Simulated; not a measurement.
# F6Cs2Au, r2SCAN: a self-consistent calculation at fixed positions

Program: an electronic-structure code (development build), plane waves with its own PAW datasets. The cell is a known structure type with other elements put in, then strained and with its atoms displaced. It was generated, and needn't be a real material.

## Input

Lengths are in Å, energies in eV and positions fractional. Keys for the starting density, mixing and convergence are left out.

```yaml
crystal:
  lattice:
    - [-3.251156, 3.251746, 4.595929]
    - [3.24969, -3.253691, 4.596268]
    - [3.25048, 3.253015, -4.597305]
  atoms:
    - { symbol: F, position: [0.18606, 0.186268, 0.978466] }
    - { symbol: F, position: [0.856517, 0.874453, 0.074191] }
    - { symbol: F, position: [0.199687, 0.203294, 0.361353] }
    - { symbol: F, position: [0.214629, 0.810893, 0.034966] }
    - { symbol: F, position: [0.832589, 0.81283, 0.650414] }
    - { symbol: F, position: [0.832906, 0.236967, 0.038118] }
    - { symbol: Cs, position: [0.703759, 0.252941, 0.458973] }
    - { symbol: Cs, position: [0.255285, 0.786801, 0.53312] }
    - { symbol: Au, position: [0.995334, 0.998309, 0.011096] }
kpoints:
  mp_grid: { grid: [4, 4, 4], shift: [0.0, 0.0, 0.0] }
magnetization:
  spin_polarized: false
scf:
  occupations: { method: fermi_dirac }
  lower_state_search: "off"
hamiltonian:
  pseudopotentials: { kind: paw }
  xc: r2scan
basis:
  ecutwfc: 500
```

## Result

- Free energy: -29384.5770 eV per cell, -3264.9530 eV per atom (its zero depends on the PAW datasets)
- Energy extrapolated to zero smearing: -29384.5120 eV per cell
- Valence electrons: 79
- k-points at the start of the run: 36
- Spin: not polarised

Electrons near each atom are the smooth valence density's integral over a sphere (radii in Å: F 0.96, Cs 1.40, Au 1.40). The spheres may overlap, only waves up to 11 Å⁻¹ are summed, and the values aren't ionic charges.

| Atom | Electrons |
|---|---|
| F 1 | 6.80 |
| F 2 | 7.36 |
| F 3 | 7.09 |
| F 4 | 6.82 |
| F 5 | 7.04 |
| F 6 | 6.82 |
| Cs 7 | 6.68 |
| Cs 8 | 6.68 |
| Au 9 | 22.16 |

Long-wave Fourier components of the smooth valence density, as its integral over the cell times exp(-iG·r), in electrons:

| h k l | d, Å | Re | Im |
|---|---|---|---|
| 0 1 -1 | 5.311 | 31.0 | 0.96 |
| 1 0 0 | 5.309 | 30.3 | -2.04 |
| 1 0 -1 | 5.308 | 28.6 | 1.38 |
| 0 1 0 | 5.306 | 31.5 | -2.16 |
| 1 -1 0 | 4.598 | 19.2 | -2.35 |
| 0 0 1 | 4.598 | 21.1 | -5.92 |
| 1 1 -1 | 4.596 | 20.8 | 0.83 |
| 1 -1 1 | 3.252 | 14.0 | 2.73 |
| 1 1 -2 | 3.251 | 14.6 | 4.01 |
| 0 2 -1 | 3.251 | 12.6 | 0.77 |
| 2 0 -1 | 3.251 | 13.3 | 2.67 |
| 1 -1 -1 | 3.250 | 12.2 | 2.89 |
| 1 1 0 | 3.250 | 16.9 | -0.06 |
| 1 -2 1 | 2.773 | 11.7 | -0.32 |

This state isn't known to be the ground state.
